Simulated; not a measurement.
# Au4Ta2, r2SCAN: a self-consistent calculation at fixed positions

Program: an electronic-structure code (development build), plane waves with its own PAW datasets. The cell is a known structure type with other elements put in, at an estimated volume. It was generated, and needn't be a real material.

## Input

Lengths are in Å, energies in eV and positions fractional. Keys for the starting density, mixing and convergence are left out.

```yaml
crystal:
  lattice:
    - [0.0, 3.74962, 3.74962]
    - [3.74962, 0.0, 3.74962]
    - [3.74962, 3.74962, 0.0]
  atoms:
    - { symbol: Au, position: [0.625, 0.625, 0.625] }
    - { symbol: Au, position: [0.125, 0.625, 0.625] }
    - { symbol: Au, position: [0.625, 0.625, 0.125] }
    - { symbol: Au, position: [0.625, 0.125, 0.625] }
    - { symbol: Ta, position: [0.0, 0.0, 0.0] }
    - { symbol: Ta, position: [0.25, 0.25, 0.25] }
kpoints:
  mp_grid: { grid: [4, 4, 4], shift: [0.0, 0.0, 0.0] }
magnetization:
  spin_polarized: false
scf:
  occupations: { method: fermi_dirac }
  lower_state_search: "off"
hamiltonian:
  pseudopotentials: { kind: paw }
  xc: r2scan
basis:
  ecutwfc: 500
```

## Result

- Free energy: -72539.9135 eV per cell, -12089.9856 eV per atom (its zero depends on the PAW datasets)
- Energy extrapolated to zero smearing: -72539.7878 eV per cell
- Valence electrons: 102
- k-points at the start of the run: 8
- Spin: not polarised

Electrons near each atom are the smooth valence density's integral over a sphere (radii in Å: Au 1.40, Ta 1.40). The spheres may overlap, only waves up to 11 Å⁻¹ are summed, and the values aren't ionic charges.

| Atom | Electrons |
|---|---|
| Au 1 | 18.19 |
| Au 2 | 18.19 |
| Au 3 | 18.19 |
| Au 4 | 18.19 |
| Ta 5 | 10.84 |
| Ta 6 | 10.84 |

Long-wave Fourier components of the smooth valence density, as its integral over the cell times exp(-iG·r), in electrons:

| h k l | d, Å | Re | Im |
|---|---|---|---|
| 0 0 1 | 4.330 | -12.0 | 12.0 |
| 0 1 0 | 4.330 | -12.0 | 12.0 |
| 1 0 0 | 4.330 | -12.0 | 12.0 |
| 1 1 1 | 4.330 | -12.0 | -12.0 |
| 0 1 -1 | 2.651 | 10.9 | 0.00 |
| 1 0 -1 | 2.651 | 10.9 | 0.00 |
| 1 1 2 | 2.651 | 10.9 | 0.00 |
| 1 -1 0 | 2.651 | 10.9 | 0.00 |
| 1 2 1 | 2.651 | 10.9 | 0.00 |
| 2 1 1 | 2.651 | 10.9 | 0.00 |
| 0 1 2 | 2.261 | 16.3 | 16.3 |
| 0 2 1 | 2.261 | 16.3 | 16.3 |
| 1 0 2 | 2.261 | 16.3 | 16.3 |
| 1 1 -1 | 2.261 | 16.3 | -16.3 |

This state isn't known to be the ground state.
